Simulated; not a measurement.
# Al4Sb2Mg2, PBE: a self-consistent calculation at fixed positions

Program: an electronic-structure code (development build), plane waves with its own PAW datasets. The cell is a known structure type with other elements put in, then strained and with its atoms displaced. It was generated, and needn't be a real material.

## Input

Lengths are in Å, energies in eV and positions fractional. Keys for the starting density, mixing and convergence are left out.

```yaml
crystal:
  lattice:
    - [4.378332, -0.066616, -0.032523]
    - [2.266087, -4.963848, -0.008311]
    - [0.057751, 0.012226, -7.750849]
  atoms:
    - { symbol: Al, position: [0.355723, 0.290746, 0.933022] }
    - { symbol: Al, position: [0.642737, 0.700027, 0.439995] }
    - { symbol: Al, position: [0.624897, 0.715712, 0.066963] }
    - { symbol: Al, position: [0.353921, 0.294068, 0.555361] }
    - { symbol: Sb, position: [0.768006, 0.427277, 0.750977] }
    - { symbol: Sb, position: [0.226257, 0.562413, 0.262214] }
    - { symbol: Mg, position: [0.048472, 0.87518, 0.755478] }
    - { symbol: Mg, position: [0.938225, 0.118231, 0.245368] }
kpoints:
  mp_grid: { grid: [5, 4, 3], shift: [0.5, 0.0, 0.0] }
magnetization:
  spin_polarized: false
scf:
  occupations: { method: fermi_dirac }
  lower_state_search: "off"
hamiltonian:
  pseudopotentials: { kind: paw }
  xc: pbe
basis:
  ecutwfc: 420
```

## Result

- Free energy: -18963.8831 eV per cell, -2370.4854 eV per atom (its zero depends on the PAW datasets)
- Energy extrapolated to zero smearing: -18963.8126 eV per cell
- Valence electrons: 62
- k-points at the start of the run: 31
- Spin: not polarised

Electrons near each atom are the smooth valence density's integral over a sphere (radii in Å: Al 1.40, Sb 1.40, Mg 1.40). The spheres may overlap, only waves up to 11 Å⁻¹ are summed, and the values aren't ionic charges.

| Atom | Electrons |
|---|---|
| Al 1 | 2.05 |
| Al 2 | 2.09 |
| Al 3 | 2.02 |
| Al 4 | 2.08 |
| Sb 5 | 13.38 |
| Sb 6 | 13.39 |
| Mg 7 | 8.87 |
| Mg 8 | 8.87 |

Long-wave Fourier components of the smooth valence density, as its integral over the cell times exp(-iG·r), in electrons:

| h k l | d, Å | Re | Im |
|---|---|---|---|
| 0 0 1 | 7.750 | -0.48 | -0.03 |
| 0 1 0 | 4.929 | -11.3 | -0.46 |
| 0 1 -1 | 4.166 | 1.33 | -0.32 |
| 0 1 1 | 4.152 | 1.16 | -0.24 |
| 1 1 0 | 4.046 | 18.1 | 1.14 |
| 1 0 0 | 3.955 | 14.7 | 0.56 |
| 0 0 2 | 3.875 | -33.7 | 1.90 |
| 1 1 1 | 3.605 | 12.4 | -0.21 |
| 1 1 -1 | 3.569 | -11.7 | -1.36 |
| 1 0 1 | 3.544 | -13.4 | 0.69 |
| 1 0 -1 | 3.502 | 13.9 | 0.86 |
| 0 1 -2 | 3.051 | 6.74 | 1.72 |
| 0 1 2 | 3.041 | 4.70 | -1.03 |
| 1 1 2 | 2.816 | -19.4 | -0.55 |

This state isn't known to be the ground state.
